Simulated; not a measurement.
# BaCoAg2S4, PBEsol with spin-orbit coupling: a self-consistent calculation at fixed positions

Program: an electronic-structure code (development build), plane waves with its own PAW datasets. The cell is a known structure type with other elements put in, at an estimated volume. It was generated, and needn't be a real material.

## Input

Lengths are in Å, energies in eV and positions fractional. Keys for the starting density, mixing and convergence are left out.

```yaml
crystal:
  lattice:
    - [-3.491944, 3.977005, 3.358185]
    - [3.491944, -3.977005, 3.358185]
    - [3.491944, 3.977005, -3.358185]
  atoms:
    - { symbol: Ba, position: [0.0, 0.0, 0.0] }
    - { symbol: Co, position: [0.5, 0.0, 0.5], spin: 3, spin_axis: [-0.55711, 0.63449, 0.53577] }
    - { symbol: Ag, position: [0.2041, 0.5, 0.7041] }
    - { symbol: Ag, position: [0.7959, 0.5, 0.2959] }
    - { symbol: S, position: [0.5335, 0.3959, 0.5262] }
    - { symbol: S, position: [0.8697, 0.0073, 0.4738] }
    - { symbol: S, position: [0.4665, 0.9927, 0.8624] }
    - { symbol: S, position: [0.1303, 0.6041, 0.1376] }
kpoints:
  mp_grid: { grid: [4, 4, 4], shift: [0.0, 0.0, 0.0] }
magnetization:
  noncollinear: true
  spin_orbit: true
scf:
  occupations: { method: fermi_dirac }
hamiltonian:
  pseudopotentials: { kind: paw_fr }
  xc: pbesol
basis:
  ecutwfc: 420
```

## Result

- Free energy: -29553.5538 eV per cell, -3694.1942 eV per atom (its zero depends on the PAW datasets)
- Energy extrapolated to zero smearing: -29553.4633 eV per cell
- Valence electrons: 89
- k-points at the start of the run: 64
- Spin: spinor wavefunctions
- Total spin moment of the cell: about (-3.3, 0.1, 0.3) μB

Electrons near each atom are the smooth valence density's integral over a sphere (radii in Å: Ba 1.40, Co 1.39, Ag 1.40, S 1.32). The spheres may overlap, only waves up to 11 Å⁻¹ are summed, and the values aren't ionic charges. The spin moments are the program's own, under a smooth weight round each atom that overlaps its neighbours', so an atom can show some of a neighbour's spin and they needn't add up to the total.

| Atom | Electrons | Spin moment (x, y, z), μB |
|---|---|---|
| Ba 1 | 7.34 | -0.01, 0.00, 0.00 |
| Co 2 | 16.38 | -2.23, 0.05, 0.22 |
| Ag 3 | 18.03 | -0.02, 0.00, 0.00 |
| Ag 4 | 18.03 | -0.02, 0.00, 0.00 |
| S 5 | 5.27 | -0.15, 0.00, 0.01 |
| S 6 | 5.27 | -0.15, 0.00, 0.01 |
| S 7 | 5.27 | -0.15, 0.00, 0.01 |
| S 8 | 5.27 | -0.15, 0.00, 0.01 |

Long-wave Fourier components of the smooth valence density, as its integral over the cell times exp(-iG·r), in electrons:

| h k l | d, Å | Re | Im |
|---|---|---|---|
| 0 0 1 | 5.248 | -20.9 | 0.00 |
| 1 -1 0 | 5.248 | -20.9 | 0.00 |
| 0 1 -1 | 5.132 | -1.91 | 0.00 |
| 1 0 0 | 5.132 | -1.91 | 0.00 |
| 0 1 0 | 4.841 | -9.00 | 0.00 |
| 1 0 -1 | 4.841 | -9.00 | 0.00 |
| 1 -1 1 | 3.977 | -13.4 | 0.00 |
| 1 -1 -1 | 3.492 | 35.4 | 0.00 |
| 1 1 -1 | 3.358 | 34.1 | 0.00 |
| 0 1 -2 | 3.073 | 37.0 | -8.31 |
| 1 0 1 | 3.073 | 37.0 | -8.31 |
| 1 -2 1 | 3.073 | 37.0 | -8.31 |
| 2 -1 0 | 3.073 | 37.0 | 8.31 |
| 0 1 1 | 2.887 | -0.97 | 5.22 |

This state isn't known to be the ground state.
